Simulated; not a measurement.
# Al2Pb2Ba2, r2SCAN: a self-consistent calculation at fixed positions

Program: an electronic-structure code (development build), plane waves with its own PAW datasets. The cell is a known structure type with other elements put in, then strained and with its atoms displaced. It was generated, and needn't be a real material.

## Input

Lengths are in Å, energies in eV and positions fractional. Keys for the starting density, mixing and convergence are left out.

```yaml
crystal:
  lattice:
    - [4.682291, 0.021418, -0.086205]
    - [-2.322597, 4.03174, 0.086806]
    - [-0.174565, 0.10219, 9.989089]
  atoms:
    - { symbol: Al, position: [0.362506, 0.611513, 0.753664] }
    - { symbol: Al, position: [0.752312, 0.310445, 0.236156] }
    - { symbol: Pb, position: [0.30974, 0.580737, 0.232374] }
    - { symbol: Pb, position: [0.715873, 0.333044, 0.77817] }
    - { symbol: Ba, position: [0.979718, 0.000826, 0.989618] }
    - { symbol: Ba, position: [0.004779, 0.985234, 0.467013] }
kpoints:
  mp_grid: { grid: [5, 5, 2], shift: [0.0, 0.5, 0.0] }
magnetization:
  spin_polarized: false
scf:
  occupations: { method: fermi_dirac, width: 0.1415 }
  lower_state_search: "off"
hamiltonian:
  pseudopotentials: { kind: paw }
  xc: r2scan
basis:
  ecutwfc: 500
```

## Result

- Free energy: -36852.2041 eV per cell, -6142.0340 eV per atom (its zero depends on the PAW datasets)
- Energy extrapolated to zero smearing: -36852.0953 eV per cell
- Valence electrons: 54
- k-points at the start of the run: 26
- Spin: not polarised

Electrons near each atom are the smooth valence density's integral over a sphere (radii in Å: Al 1.40, Pb 1.40, Ba 1.40). The spheres may overlap, only waves up to 11 Å⁻¹ are summed, and the values aren't ionic charges.

| Atom | Electrons |
|---|---|
| Al 1 | 2.03 |
| Al 2 | 2.25 |
| Pb 3 | 12.37 |
| Pb 4 | 12.28 |
| Ba 5 | 7.44 |
| Ba 6 | 7.38 |

Long-wave Fourier components of the smooth valence density, as its integral over the cell times exp(-iG·r), in electrons:

| h k l | d, Å | Re | Im |
|---|---|---|---|
| 0 0 1 | 9.982 | 4.25 | -1.38 |
| 0 0 2 | 4.991 | -11.9 | 4.61 |
| 1 0 0 | 4.067 | 4.05 | 1.29 |
| 0 1 0 | 4.042 | -4.38 | -3.62 |
| 1 -1 0 | 4.033 | 0.71 | 3.97 |
| 1 -1 -1 | 3.795 | -15.1 | 6.39 |
| 1 0 -1 | 3.794 | 15.1 | 1.46 |
| 0 1 1 | 3.774 | 9.21 | 0.99 |
| 1 0 1 | 3.740 | -16.3 | 1.50 |
| 0 1 -1 | 3.719 | -12.3 | -3.86 |
| 1 -1 1 | 3.687 | 12.2 | -4.07 |
| 0 0 3 | 3.328 | -6.36 | -0.87 |
| 1 -1 -2 | 3.203 | 10.8 | -3.34 |
| 1 0 -2 | 3.185 | 16.2 | -1.88 |

This state isn't known to be the ground state.
